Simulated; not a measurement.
# F4Ni4O4H4, PBEsol: a self-consistent calculation at fixed positions

Program: an electronic-structure code (development build), plane waves with its own PAW datasets. The cell is a known structure type with other elements put in, at an estimated volume. It was generated, and needn't be a real material.

## Input

Lengths are in Å, energies in eV and positions fractional. Keys for the starting density, mixing and convergence are left out.

```yaml
crystal:
  lattice:
    - [5.245295, 0.0, 0.0]
    - [0.0, 6.308998, 0.0]
    - [-1.953662, 0.0, 4.624973]
  atoms:
    - { symbol: F, position: [0.3721, 0.38357, 0.7381] }
    - { symbol: F, position: [0.1279, 0.88357, 0.2619] }
    - { symbol: F, position: [0.6279, 0.61643, 0.2619] }
    - { symbol: F, position: [0.8721, 0.11643, 0.7381] }
    - { symbol: Ni, position: [0.25725, 0.1225, 0.99112] }
    - { symbol: Ni, position: [0.24275, 0.6225, 0.00888] }
    - { symbol: Ni, position: [0.74275, 0.8775, 0.00888] }
    - { symbol: Ni, position: [0.75725, 0.3775, 0.99112] }
    - { symbol: O, position: [0.1611, 0.36452, 0.1783] }
    - { symbol: O, position: [0.3389, 0.86452, 0.8217] }
    - { symbol: O, position: [0.8389, 0.63548, 0.8217] }
    - { symbol: O, position: [0.6611, 0.13548, 0.1783] }
    - { symbol: H, position: [0.208722, 0.370302, 0.383113] }
    - { symbol: H, position: [0.291278, 0.870302, 0.616887] }
    - { symbol: H, position: [0.791278, 0.629698, 0.616887] }
    - { symbol: H, position: [0.708722, 0.129698, 0.383113] }
kpoints:
  mp_grid: { grid: [4, 3, 4], shift: [0.5, 0.5, 0.0] }
magnetization:
  spin_polarized: false
scf:
  occupations: { method: fermi_dirac }
  lower_state_search: "off"
hamiltonian:
  pseudopotentials: { kind: paw }
  xc: pbesol
basis:
  ecutwfc: 420
```

## Result

- Free energy: -28723.3789 eV per cell, -1795.2112 eV per atom (its zero depends on the PAW datasets)
- Energy extrapolated to zero smearing: -28723.1190 eV per cell
- Valence electrons: 128
- k-points at the start of the run: 16
- Spin: not polarised

Electrons near each atom are the smooth valence density's integral over a sphere (radii in Å: F 0.96, Ni 1.38, O 0.95, H 0.66). The spheres may overlap, only waves up to 11 Å⁻¹ are summed, and the values aren't ionic charges.

| Atom | Electrons |
|---|---|
| F 1 | 6.68 |
| F 2 | 6.68 |
| F 3 | 6.68 |
| F 4 | 6.68 |
| Ni 5 | 17.96 |
| Ni 6 | 17.96 |
| Ni 7 | 17.96 |
| Ni 8 | 17.96 |
| O 9 | 5.86 |
| O 10 | 5.86 |
| O 11 | 5.86 |
| O 12 | 5.86 |
| H 13 | 1.07 |
| H 14 | 1.07 |
| H 15 | 1.07 |
| H 16 | 1.07 |

Long-wave Fourier components of the smooth valence density, as its integral over the cell times exp(-iG·r), in electrons:

| h k l | d, Å | Re | Im |
|---|---|---|---|
| 0 0 1 | 4.625 | 67.8 | 0.00 |
| 1 1 0 | 3.836 | 3.13 | 0.00 |
| 1 -1 0 | 3.836 | 3.13 | 0.00 |
| 0 1 1 | 3.730 | 3.63 | 0.00 |
| 0 1 -1 | 3.730 | -3.63 | 0.00 |
| 1 1 -1 | 3.538 | -6.00 | 0.00 |
| 1 -1 -1 | 3.538 | -6.00 | 0.00 |
| 0 2 0 | 3.155 | 1.62 | 0.00 |
| 1 2 0 | 2.641 | -20.9 | 0.00 |
| 1 -2 0 | 2.641 | 20.9 | 0.00 |
| 0 2 1 | 2.606 | 0.58 | 0.00 |
| 0 2 -1 | 2.606 | 0.58 | 0.00 |
| 2 0 -1 | 2.596 | -18.2 | 0.00 |
| 1 1 1 | 2.586 | -4.62 | 0.00 |

This state isn't known to be the ground state.
